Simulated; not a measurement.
# Gd2, PBE: a self-consistent calculation at fixed positions

Program: an electronic-structure code (development build), plane waves with its own PAW datasets. The cell matches entry 1522526 of the Crystallography Open Database, at 1.007 times its volume per atom.

## Input

Lengths are in Å, energies in eV and positions fractional. Keys for the starting density, mixing and convergence are left out.

```yaml
crystal:
  lattice:
    - [-4.05944036, 4.05944036, 4.05944036]
    - [2.02972018, -2.02972018, 2.02972018]
    - [2.02972018, 2.02972018, -2.02972018]
  atoms:
    - { symbol: Gd, position: [0.0, 0.0, 0.0] }
    - { symbol: Gd, position: [0.5, 0.0, 0.0] }
kpoints:
  mp_grid: { grid: [3, 6, 6], shift: [0.5, 0.5, 0.5] }
magnetization:
  spin_polarized: true
scf:
  occupations: { method: fermi_dirac, width: 0.1191 }
hamiltonian:
  pseudopotentials: { kind: paw }
  xc: pbe
basis:
  ecutwfc: 420
```

## Result

- Free energy: -18664.3574 eV per cell, -9332.1787 eV per atom (its zero depends on the PAW datasets)
- Energy extrapolated to zero smearing: -18664.2293 eV per cell
- Valence electrons: 36
- k-points at the start of the run: 54 (the crystal's symmetry wasn't imposed)
- Spin: collinear
- Total spin moment of the cell: about 15.1 μB

Electrons near each atom are the smooth valence density's integral over a sphere (radii in Å: Gd 1.40). The spheres may overlap, only waves up to 11 Å⁻¹ are summed, and the values aren't ionic charges. The spin moments are the program's own, from other spheres that don't overlap.

| Atom | Electrons | Spin moment, μB |
|---|---|---|
| Gd 1 | 15.72 | 7.29 |
| Gd 2 | 15.72 | 7.29 |

Long-wave Fourier components of the smooth valence density, as its integral over the cell times exp(-iG·r), in electrons:

| h k l | d, Å | Re | Im |
|---|---|---|---|
| 0 0 1 | 2.870 | 19.9 | 0.00 |
| 0 1 0 | 2.870 | 19.9 | 0.00 |
| 0 1 -1 | 2.870 | 19.9 | 0.00 |
| 2 0 0 | 2.870 | 19.9 | 0.00 |
| 2 0 -1 | 2.870 | 19.9 | 0.00 |
| 2 -1 0 | 2.870 | 19.9 | 0.00 |
| 2 1 -1 | 2.030 | 13.5 | 0.00 |
| 2 -1 1 | 2.030 | 13.5 | 0.00 |
| 2 -1 -1 | 2.030 | 13.5 | 0.00 |
| 0 1 1 | 1.657 | 9.19 | 0.00 |
| 0 1 -2 | 1.657 | 9.19 | 0.00 |
| 0 2 -1 | 1.657 | 9.19 | 0.00 |
| 2 0 1 | 1.657 | 9.19 | 0.00 |
| 2 0 -2 | 1.657 | 9.19 | 0.00 |

This state isn't known to be the ground state.
